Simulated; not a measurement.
# Bi2I6, r2SCAN: a self-consistent calculation at fixed positions

Program: an electronic-structure code (development build), plane waves with its own PAW datasets. The cell is a slab in vacuum. It was generated, and needn't be a real material.

## Input

Lengths are in Å, energies in eV and positions fractional. Keys for the starting density, mixing and convergence are left out.

```yaml
crystal:
  lattice:
    - [7.969581, 0.0, 0.0]
    - [-3.429073, 6.578257, 0.0]
    - [0.0, 0.0, 22.07004217]
  atoms:
    - { symbol: Bi, position: [0.336369, 0.355005, 0.50007261] }
    - { symbol: Bi, position: [0.453955, 0.885281, 0.41783095] }
    - { symbol: I, position: [0.093226, 0.56168, 0.48951789] }
    - { symbol: I, position: [0.997533, 0.953931, 0.57378776] }
    - { symbol: I, position: [0.206389, 0.142198, 0.38513746] }
    - { symbol: I, position: [0.725431, 0.69393, 0.44793163] }
    - { symbol: I, position: [0.468214, 0.567446, 0.61486254] }
    - { symbol: I, position: [0.588613, 0.073068, 0.5212954] }
kpoints:
  mp_grid: { grid: [3, 3, 1], shift: [0.0, 0.5, 0.0] }
magnetization:
  spin_polarized: false
scf:
  occupations: { method: fermi_dirac, width: 0.0598 }
  lower_state_search: "off"
hamiltonian:
  pseudopotentials: { kind: paw }
  xc: r2scan
efield:
  axis: 3
  dipole_correction: true
  amplitude: 0.284
basis:
  ecutwfc: 500
```

## Result

- Free energy: -69991.2391 eV per cell, -8748.9049 eV per atom (its zero depends on the PAW datasets)
- Energy extrapolated to zero smearing: -69991.2295 eV per cell
- Valence electrons: 132
- k-points at the start of the run: 5
- Spin: not polarised

Electrons near each atom are the smooth valence density's integral over a sphere (radii in Å: Bi 1.40, I 1.40). The spheres may overlap, only waves up to 11 Å⁻¹ are summed, and the values aren't ionic charges.

| Atom | Electrons |
|---|---|
| Bi 1 | 12.62 |
| Bi 2 | 12.66 |
| I 3 | 15.02 |
| I 4 | 15.02 |
| I 5 | 15.11 |
| I 6 | 15.05 |
| I 7 | 15.06 |
| I 8 | 15.09 |

Long-wave Fourier components of the smooth valence density, as its integral over the cell times exp(-iG·r), in electrons:

| h k l | d, Å | Re | Im |
|---|---|---|---|
| 0 0 1 | 22.070 | -117 | -4.02 |
| 0 0 2 | 11.035 | 79.7 | 6.78 |
| 0 0 3 | 7.357 | -36.5 | -7.69 |
| 1 0 0 | 7.067 | -17.0 | -17.7 |
| 1 0 1 | 6.730 | 7.66 | 11.9 |
| 1 0 -1 | 6.730 | 20.2 | 14.9 |
| 0 1 0 | 6.578 | 6.25 | 10.2 |
| 1 -1 0 | 6.559 | 27.1 | 6.92 |
| 0 1 1 | 6.304 | -8.58 | -18.3 |
| 0 1 -1 | 6.304 | -0.83 | -0.32 |
| 1 -1 1 | 6.287 | -25.9 | -0.92 |
| 1 -1 -1 | 6.287 | -13.4 | -11.2 |
| 1 0 2 | 5.951 | 1.93 | -3.50 |
| 1 0 -2 | 5.951 | -15.0 | -3.27 |

This state isn't known to be the ground state.
